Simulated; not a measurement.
# Te4InAl2, r2SCAN +U: a self-consistent calculation at fixed positions

Program: an electronic-structure code (development build), plane waves with its own PAW datasets. The cell is a known structure type with other elements put in, then strained and with its atoms displaced. It was generated, and needn't be a real material.

## Input

Lengths are in Å, energies in eV and positions fractional. Keys for the starting density, mixing and convergence are left out.

```yaml
crystal:
  lattice:
    - [0.001877, 6.03494, -0.037882]
    - [5.899281, 0.001877, 0.023789]
    - [2.926418, 3.056883, -6.051052]
  atoms:
    - { symbol: Te, position: [0.33932, 0.369828, 0.78775] }
    - { symbol: Te, position: [0.644149, 0.111936, 0.301134] }
    - { symbol: Te, position: [0.851425, 0.881863, 0.750886] }
    - { symbol: Te, position: [0.091944, 0.622148, 0.279047] }
    - { symbol: In, position: [0.994764, 0.987928, 0.026315] }
    - { symbol: Al, position: [0.75163, 0.257245, 0.493636] }
    - { symbol: Al, position: [0.478414, 0.472667, 0.031257] }
kpoints:
  mp_grid: { grid: [4, 4, 3], shift: [0.0, 0.5, 0.5] }
magnetization:
  spin_polarized: false
scf:
  occupations: { method: gaussian, width: 0.1326 }
  lower_state_search: "off"
hamiltonian:
  pseudopotentials: { kind: paw }
  xc: r2scan
  hubbard:
    projectors: all-electron-ortho-atomic
    sites: [{ species: In, l: d, u_eff: 8.14 }]
basis:
  ecutwfc: 500
```

## Result

- Free energy: -34671.7951 eV per cell, -4953.1136 eV per atom (its zero depends on the PAW datasets)
- Energy extrapolated to zero smearing: -34671.7828 eV per cell
- Valence electrons: 83
- k-points at the start of the run: 24
- Spin: not polarised

Electrons near each atom are the smooth valence density's integral over a sphere (radii in Å: Te 1.40, In 1.40, Al 1.40). The spheres may overlap, only waves up to 11 Å⁻¹ are summed, and the values aren't ionic charges.

| Atom | Electrons |
|---|---|
| Te 1 | 14.31 |
| Te 2 | 14.44 |
| Te 3 | 14.23 |
| Te 4 | 14.38 |
| In 5 | 11.82 |
| Al 6 | 2.53 |
| Al 7 | 2.01 |

Eigenvalues of the Hubbard occupation matrices (for one spin):

- In 5 4d: 1.00 1.00 1.00 1.00 1.00

Long-wave Fourier components of the smooth valence density, as its integral over the cell times exp(-iG·r), in electrons:

| h k l | d, Å | Re | Im |
|---|---|---|---|
| 0 0 1 | 6.043 | 7.24 | -1.70 |
| 1 0 1 | 5.427 | 10.9 | -9.70 |
| 1 0 0 | 5.372 | 12.7 | 4.42 |
| 0 1 0 | 5.318 | 10.1 | -1.21 |
| 0 1 1 | 5.285 | 6.59 | 0.30 |
| 1 1 1 | 4.220 | 8.62 | -5.51 |
| 1 -1 0 | 4.217 | 9.39 | 4.22 |
| 1 -1 1 | 3.482 | 13.6 | 39.0 |
| 1 1 2 | 3.465 | 0.33 | -41.4 |
| 1 1 0 | 3.455 | 4.14 | 42.7 |
| 1 -1 -1 | 3.435 | 21.4 | -39.0 |
| 1 0 2 | 3.370 | 3.94 | -6.61 |
| 0 1 -1 | 3.340 | 3.62 | 0.79 |
| 1 0 -1 | 3.331 | 4.14 | -1.09 |

This state isn't known to be the ground state.
